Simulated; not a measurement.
# Cl6Cs2Ag2, revPBE: a self-consistent calculation at fixed positions

Program: an electronic-structure code (development build), plane waves with its own PAW datasets. The cell matches entry 1509779 of the Crystallography Open Database, at 1.041 times its volume per atom.

## Input

Lengths are in Å, energies in eV and positions fractional. Keys for the starting density, mixing and convergence are left out.

```yaml
crystal:
  lattice:
    - [0.0, 7.319936, 0.0]
    - [7.319936, 0.0, 0.0]
    - [3.659968, 3.659968, -5.485163]
  atoms:
    - { symbol: Cl, position: [0.2164, 0.2164, 0.0] }
    - { symbol: Cl, position: [0.2164, 0.7836, 0.0] }
    - { symbol: Cl, position: [0.7836, 0.7836, 0.0] }
    - { symbol: Cl, position: [0.7836, 0.2164, 0.0] }
    - { symbol: Cs, position: [0.75, 0.25, 0.5] }
    - { symbol: Cs, position: [0.25, 0.75, 0.5] }
    - { symbol: Ag, position: [0.5, 0.5, 0.0] }
    - { symbol: Ag, position: [0.0, 0.0, 0.0] }
    - { symbol: Cl, position: [0.2904, 0.2904, 0.4192] }
    - { symbol: Cl, position: [0.7096, 0.7096, 0.5808] }
kpoints:
  mp_grid: { grid: [3, 3, 4], shift: [0.0, 0.0, 0.0] }
magnetization:
  spin_polarized: false
scf:
  occupations: { method: fermi_dirac, width: 0.0869 }
  lower_state_search: "off"
hamiltonian:
  pseudopotentials: { kind: paw }
  xc: revpbe
basis:
  ecutwfc: 420
```

## Result

- Free energy: -33051.1929 eV per cell, -3305.1193 eV per atom (its zero depends on the PAW datasets)
- Energy extrapolated to zero smearing: -33051.1890 eV per cell
- Valence electrons: 98
- k-points at the start of the run: 14
- Spin: not polarised

Electrons near each atom are the smooth valence density's integral over a sphere (radii in Å: Cl 1.28, Cs 1.40, Ag 1.40). The spheres may overlap, only waves up to 11 Å⁻¹ are summed, and the values aren't ionic charges.

| Atom | Electrons |
|---|---|
| Cl 1 | 6.28 |
| Cl 2 | 6.28 |
| Cl 3 | 6.28 |
| Cl 4 | 6.28 |
| Cs 5 | 6.70 |
| Cs 6 | 6.70 |
| Ag 7 | 18.08 |
| Ag 8 | 18.48 |
| Cl 9 | 6.28 |
| Cl 10 | 6.28 |

Long-wave Fourier components of the smooth valence density, as its integral over the cell times exp(-iG·r), in electrons:

| h k l | d, Å | Re | Im |
|---|---|---|---|
| 0 1 0 | 6.089 | 1.91 | 0.00 |
| 0 1 1 | 6.089 | 1.91 | 0.00 |
| 1 0 0 | 6.089 | 1.91 | 0.00 |
| 1 0 1 | 6.089 | 1.91 | 0.00 |
| 0 0 1 | 5.485 | 33.4 | 0.00 |
| 1 1 1 | 5.176 | 32.8 | 0.00 |
| 1 -1 0 | 5.176 | 32.8 | 0.00 |
| 1 1 0 | 3.764 | 30.1 | 0.00 |
| 1 1 2 | 3.764 | 30.1 | 0.00 |
| 1 -1 1 | 3.764 | 30.1 | 0.00 |
| 1 -1 -1 | 3.764 | 30.1 | 0.00 |
| 0 2 1 | 3.660 | 29.4 | 0.00 |
| 2 0 1 | 3.660 | 29.4 | 0.00 |
| 0 1 2 | 3.271 | 8.73 | 0.00 |

This state isn't known to be the ground state.
